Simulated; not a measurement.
# CdHgO5Ca2Cu, r2SCAN: a self-consistent calculation at fixed positions

Program: an electronic-structure code (development build), plane waves with its own PAW datasets. The cell is a stack of two films. It was generated, and needn't be a real material.

## Input

Lengths are in Å, energies in eV and positions fractional. Keys for the starting density, mixing and convergence are left out.

```yaml
crystal:
  lattice:
    - [6.090862, -0.108174, -0.082547]
    - [-0.417315, 3.151148, -0.015114]
    - [-0.095813, -0.043971, 7.25611]
  atoms:
    - { symbol: Cd, position: [0.25445, 0.532215, 0.33114] }
    - { symbol: Hg, position: [0.729533, 0.785827, 0.130291] }
    - { symbol: O, position: [0.447271, 0.53694, 0.079842] }
    - { symbol: O, position: [0.001733, 0.995958, 0.209968] }
    - { symbol: Ca, position: [0.761213, 0.675041, 0.509286] }
    - { symbol: Ca, position: [0.025078, 0.302943, 0.877042] }
    - { symbol: Cu, position: [0.395226, 0.024962, 0.681528] }
    - { symbol: O, position: [0.082519, 0.86419, 0.606549] }
    - { symbol: O, position: [0.665357, 0.186781, 0.760963] }
    - { symbol: O, position: [0.319927, 0.959996, 0.967586] }
kpoints:
  mp_grid: { grid: [3, 6, 3], shift: [0.0, 0.5, 0.5] }
magnetization:
  spin_polarized: true
scf:
  occupations: { method: fermi_dirac }
hamiltonian:
  pseudopotentials: { kind: paw }
  xc: r2scan
basis:
  ecutwfc: 500
```

## Result

- Free energy: -35208.1365 eV per cell, -3520.8136 eV per atom (its zero depends on the PAW datasets)
- Energy extrapolated to zero smearing: -35208.1075 eV per cell
- Valence electrons: 109
- k-points at the start of the run: 27
- Spin: collinear
- Total spin moment of the cell: about 1.3 μB

Electrons near each atom are the smooth valence density's integral over a sphere (radii in Å: Cd 1.40, Hg 1.40, O 0.95, Ca 1.40, Cu 1.40). The spheres may overlap, only waves up to 11 Å⁻¹ are summed, and the values aren't ionic charges. The spin moments are the program's own, from other spheres that don't overlap.

| Atom | Electrons | Spin moment, μB |
|---|---|---|
| Cd 1 | 18.64 | 0.00 |
| Hg 2 | 19.62 | 0.01 |
| O 3 | 5.69 | 0.39 |
| O 4 | 5.83 | 0.01 |
| Ca 5 | 8.72 | 0.00 |
| Ca 6 | 8.56 | 0.01 |
| Cu 7 | 19.21 | 0.10 |
| O 8 | 5.67 | 0.01 |
| O 9 | 5.70 | 0.01 |
| O 10 | 5.50 | 0.64 |

Long-wave Fourier components of the smooth valence density, as its integral over the cell times exp(-iG·r), in electrons:

| h k l | d, Å | Re | Im |
|---|---|---|---|
| 0 0 1 | 7.254 | 1.42 | -4.10 |
| 1 0 0 | 6.022 | -7.93 | -9.23 |
| 1 0 -1 | 4.699 | -3.98 | 19.2 |
| 1 0 1 | 4.570 | 3.69 | 3.08 |
| 0 0 2 | 3.627 | -13.4 | -16.4 |
| 1 0 -2 | 3.147 | -13.4 | -3.36 |
| 0 1 0 | 3.143 | 8.92 | 14.3 |
| 1 0 2 | 3.069 | 20.1 | 20.6 |
| 2 0 0 | 3.011 | -16.7 | 8.79 |
| 1 -1 0 | 2.974 | 5.09 | 3.20 |
| 0 1 -1 | 2.898 | -15.8 | -24.7 |
| 0 1 1 | 2.870 | 21.3 | 20.7 |
| 2 0 -1 | 2.809 | 11.3 | -20.9 |
| 2 0 1 | 2.753 | -1.06 | 16.5 |

This state isn't known to be the ground state.
